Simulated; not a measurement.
# K2F2Si2O8, r2SCAN: a self-consistent calculation at fixed positions

Program: an electronic-structure code (development build), plane waves with its own PAW datasets. The cell is a known structure type with other elements put in, at an estimated volume, with no exact symmetry. It was generated, and needn't be a real material.

## Input

Lengths are in Å, energies in eV and positions fractional. Keys for the starting density, mixing and convergence are left out.

```yaml
crystal:
  lattice:
    - [2.57483375, 4.27543275, -0.02753446]
    - [-2.59076915, 4.28463367, 0.10186787]
    - [-0.21845701, 0.07245145, 9.23214209]
  atoms:
    - { symbol: K, position: [0.994249, 0.99994, 0.253085] }
    - { symbol: K, position: [0.032735, 0.968508, 0.74798] }
    - { symbol: F, position: [0.357809, 0.30969, 0.072357] }
    - { symbol: F, position: [0.644305, 0.681224, 0.55739] }
    - { symbol: Si, position: [0.333381, 0.37222, 0.436841] }
    - { symbol: Si, position: [0.692205, 0.634208, 0.947918] }
    - { symbol: O, position: [0.599426, 0.422109, 0.993785] }
    - { symbol: O, position: [0.972572, 0.622966, 0.985303] }
    - { symbol: O, position: [0.381765, 0.967332, 0.003817] }
    - { symbol: O, position: [0.00703, 0.635566, 0.494548] }
    - { symbol: O, position: [0.622201, 0.377457, 0.47968] }
    - { symbol: O, position: [0.396151, 0.005156, 0.495425] }
    - { symbol: O, position: [0.33088, 0.357529, 0.264371] }
    - { symbol: O, position: [0.671717, 0.653197, 0.762156] }
kpoints:
  mp_grid: { grid: [4, 4, 2], shift: [0.5, 0.0, 0.5] }
magnetization:
  spin_polarized: false
scf:
  occupations: { method: fermi_dirac, width: 0.0138 }
  lower_state_search: "off"
hamiltonian:
  pseudopotentials: { kind: paw }
  xc: r2scan
basis:
  ecutwfc: 500
```

## Result

- Free energy: -10510.3373 eV per cell, -750.7384 eV per atom (its zero depends on the PAW datasets)
- Energy extrapolated to zero smearing: -10510.3351 eV per cell
- Valence electrons: 88
- k-points at the start of the run: 16
- Spin: not polarised

Electrons near each atom are the smooth valence density's integral over a sphere (radii in Å: K 1.40, F 0.96, Si 1.40, O 0.95). The spheres may overlap, only waves up to 11 Å⁻¹ are summed, and the values aren't ionic charges.

| Atom | Electrons |
|---|---|
| K 1 | 7.82 |
| K 2 | 7.82 |
| F 3 | 6.45 |
| F 4 | 6.50 |
| Si 5 | 7.28 |
| Si 6 | 8.84 |
| O 7 | 5.87 |
| O 8 | 5.90 |
| O 9 | 5.49 |
| O 10 | 5.65 |
| O 11 | 5.78 |
| O 12 | 5.57 |
| O 13 | 5.72 |
| O 14 | 5.60 |

Long-wave Fourier components of the smooth valence density, as its integral over the cell times exp(-iG·r), in electrons:

| h k l | d, Å | Re | Im |
|---|---|---|---|
| 0 0 1 | 9.223 | -0.43 | -1.27 |
| 0 0 2 | 4.611 | 19.2 | -0.94 |
| 0 1 0 | 4.426 | -6.21 | 3.91 |
| 1 0 0 | 4.414 | -6.68 | -0.14 |
| 1 1 0 | 4.280 | -2.95 | -0.38 |
| 0 1 1 | 4.071 | -16.3 | -4.59 |
| 1 0 -1 | 4.034 | 12.1 | -5.78 |
| 1 0 1 | 3.931 | -12.2 | -3.29 |
| 0 1 -1 | 3.914 | 14.0 | -4.87 |
| 1 1 1 | 3.907 | 13.8 | 2.04 |
| 1 1 -1 | 3.858 | -14.9 | 3.43 |
| 0 1 2 | 3.276 | -14.4 | 0.72 |
| 1 0 -2 | 3.243 | -14.6 | -1.23 |
| 1 1 2 | 3.163 | -15.2 | 1.33 |

This state isn't known to be the ground state.
